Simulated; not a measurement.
# N2Er6In3Pr3O, PBE: a self-consistent calculation at fixed positions

Program: an electronic-structure code (development build), plane waves with its own PAW datasets. The cell is a stack of two films. It was generated, and needn't be a real material.

## Input

Lengths are in Å, energies in eV and positions fractional. Keys for the starting density, mixing and convergence are left out.

```yaml
crystal:
  lattice:
    - [4.944683, 0.186988, -0.110936]
    - [0.186988, 4.884543, 0.161622]
    - [-0.337514, 0.491721, 14.511635]
  atoms:
    - { symbol: "N", position: [0.156542, 0.445228, 0.075851] }
    - { symbol: "N", position: [0.170486, 0.444072, 0.380294] }
    - { symbol: Er, position: [0.168836, 0.456654, 0.225374] }
    - { symbol: Er, position: [0.15125, 0.439361, 0.538564] }
    - { symbol: Er, position: [0.66816, 0.446648, 0.080865] }
    - { symbol: Er, position: [0.664388, 0.452949, 0.387125] }
    - { symbol: Er, position: [0.160873, 0.954438, 0.076027] }
    - { symbol: Er, position: [0.169008, 0.950718, 0.387086] }
    - { symbol: In, position: [0.653027, 0.968595, 0.22962] }
    - { symbol: In, position: [0.675322, 0.965631, 0.535727] }
    - { symbol: Pr, position: [0.117833, 0.791573, 0.718336] }
    - { symbol: Pr, position: [0.089781, 0.295459, 0.894731] }
    - { symbol: Pr, position: [0.625249, 0.312142, 0.720157] }
    - { symbol: In, position: [0.596817, 0.801941, 0.900132] }
    - { symbol: O, position: [0.097069, 0.272659, 0.718082] }
kpoints:
  mp_grid: { grid: [4, 4, 2], shift: [0.5, 0.0, 0.0] }
magnetization:
  spin_polarized: false
scf:
  occupations: { method: fermi_dirac }
  lower_state_search: "off"
hamiltonian:
  pseudopotentials: { kind: paw }
  xc: pbe
basis:
  ecutwfc: 420
```

## Result

- Free energy: -111458.3638 eV per cell, -7430.5576 eV per atom (its zero depends on the PAW datasets)
- Energy extrapolated to zero smearing: -111456.2230 eV per cell
- Valence electrons: 226
- k-points at the start of the run: 16
- Spin: not polarised

Electrons near each atom are the smooth valence density's integral over a sphere (radii in Å: N 1.02, Er 1.40, In 1.40, Pr 1.40, O 0.95). The spheres may overlap, only waves up to 11 Å⁻¹ are summed, and the values aren't ionic charges.

| Atom | Electrons |
|---|---|
| N 1 | 4.80 |
| N 2 | 4.86 |
| Er 3 | 20.27 |
| Er 4 | 20.11 |
| Er 5 | 20.08 |
| Er 6 | 20.07 |
| Er 7 | 20.11 |
| Er 8 | 20.07 |
| In 9 | 11.58 |
| In 10 | 11.55 |
| Pr 11 | 10.53 |
| Pr 12 | 10.47 |
| Pr 13 | 10.52 |
| In 14 | 11.50 |
| O 15 | 5.65 |

Long-wave Fourier components of the smooth valence density, as its integral over the cell times exp(-iG·r), in electrons:

| h k l | d, Å | Re | Im |
|---|---|---|---|
| 0 0 1 | 14.475 | -8.13 | -34.5 |
| 0 0 2 | 7.237 | 9.96 | -5.17 |
| 1 0 0 | 4.929 | 17.7 | -22.2 |
| 0 1 0 | 4.865 | -23.5 | -14.9 |
| 0 0 3 | 4.825 | -1.65 | -32.0 |
| 1 0 -1 | 4.738 | 2.36 | 5.08 |
| 0 1 1 | 4.712 | 6.55 | 14.0 |
| 1 0 1 | 4.597 | -12.7 | 5.92 |
| 0 1 -1 | 4.518 | 5.52 | -4.23 |
| 0 1 2 | 4.174 | -5.26 | 10.0 |
| 1 0 -2 | 4.171 | 5.37 | 9.54 |
| 1 0 2 | 3.983 | -6.06 | -5.08 |
| 0 1 -2 | 3.914 | 8.03 | -3.78 |
| 0 0 4 | 3.619 | -13.1 | -7.90 |

This state isn't known to be the ground state.
